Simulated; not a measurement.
# SmBa2SbO6, LDA +U: a self-consistent calculation at fixed positions

Program: an electronic-structure code (development build), plane waves with its own PAW datasets. The cell is a slab in vacuum. It was generated, and needn't be a real material.

## Input

Lengths are in Å, energies in eV and positions fractional. Keys for the starting density, mixing and convergence are left out.

```yaml
crystal:
  lattice:
    - [10.568529, 0.0, 0.0]
    - [-1.795751, -5.80777, 0.0]
    - [0.0, 0.0, 19.2060658]
  atoms:
    - { symbol: Sm, position: [0.433669, 0.54947, 0.45220827] }
    - { symbol: Ba, position: [0.117229, 0.356945, 0.48441456] }
    - { symbol: Ba, position: [0.359349, 0.973985, 0.55743149] }
    - { symbol: Sb, position: [0.71526, 0.166976, 0.53155916] }
    - { symbol: O, position: [0.109479, 0.847662, 0.47737081] }
    - { symbol: O, position: [0.593689, 0.366138, 0.48294398] }
    - { symbol: O, position: [0.792259, 0.210138, 0.44256851] }
    - { symbol: O, position: [0.843377, 0.992166, 0.55247206] }
    - { symbol: O, position: [0.869275, 0.507742, 0.54411905] }
    - { symbol: O, position: [0.598284, 0.834055, 0.49007551] }
  symmetry: { detect: false, time_reversal: true }
kpoints:
  mp_grid: { grid: [2, 3, 1], shift: [0.0, 0.0, 0.0] }
magnetization:
  spin_polarized: true
scf:
  occupations: { method: fermi_dirac }
  lower_state_search: "off"
hamiltonian:
  pseudopotentials: { kind: paw }
  xc: lda
  hubbard: { projectors: atomic, sites: [{ species: Sm, l: f, u_eff: 6.93 }] }
efield:
  axis: 3
  dipole_correction: true
  amplitude: -0.269
basis:
  ecutwfc: 420
```

## Result

- Free energy: -29261.4217 eV per cell, -2926.1422 eV per atom (its zero depends on the PAW datasets)
- Energy extrapolated to zero smearing: -29261.2791 eV per cell
- Valence electrons: 87
- k-points at the start of the run: 4
- Spin: collinear
- Total spin moment of the cell: about 3.7 μB

Electrons near each atom are the smooth valence density's integral over a sphere (radii in Å: Sm 1.40, Ba 1.40, Sb 1.40, O 0.95). The spheres may overlap, only waves up to 11 Å⁻¹ are summed, and the values aren't ionic charges. The spin moments are the program's own, from other spheres that don't overlap.

| Atom | Electrons | Spin moment, μB |
|---|---|---|
| Sm 1 | 13.96 | 5.55 |
| Ba 2 | 7.27 | 0.04 |
| Ba 3 | 7.32 | 0.05 |
| Sb 4 | 13.49 | 0.00 |
| O 5 | 5.31 | -0.17 |
| O 6 | 5.43 | -0.20 |
| O 7 | 5.46 | -0.67 |
| O 8 | 5.39 | -0.53 |
| O 9 | 5.25 | -0.89 |
| O 10 | 5.50 | -0.15 |

Eigenvalues of the Hubbard occupation matrices (spin up; spin down):

- Sm 1 4f: 0.01 0.97 0.98 0.98 0.99 0.99 1.00; 0.00 0.00 0.00 0.00 0.00 0.01 0.01

Long-wave Fourier components of the smooth valence density, as its integral over the cell times exp(-iG·r), in electrons:

| h k l | d, Å | Re | Im |
|---|---|---|---|
| 0 0 1 | 19.206 | -83.0 | 0.37 |
| 1 0 0 | 10.097 | -11.7 | 13.6 |
| 0 0 2 | 9.603 | 72.0 | -0.34 |
| 1 0 1 | 8.937 | 7.66 | -10.5 |
| 1 0 -1 | 8.937 | 14.4 | -15.8 |
| 1 0 2 | 6.958 | -2.70 | 6.94 |
| 1 0 -2 | 6.958 | -15.9 | 17.1 |
| 0 0 3 | 6.402 | -56.2 | -0.21 |
| 1 -1 0 | 5.834 | -11.1 | 11.7 |
| 0 1 0 | 5.808 | 0.26 | -10.3 |
| 1 -1 1 | 5.582 | 14.0 | -16.2 |
| 1 -1 -1 | 5.582 | 7.07 | -6.14 |
| 0 1 1 | 5.559 | 0.73 | 16.8 |
| 0 1 -1 | 5.559 | -0.84 | 2.91 |

This state isn't known to be the ground state. An open f shell has many self-consistent states, and a run often ends in a higher one.
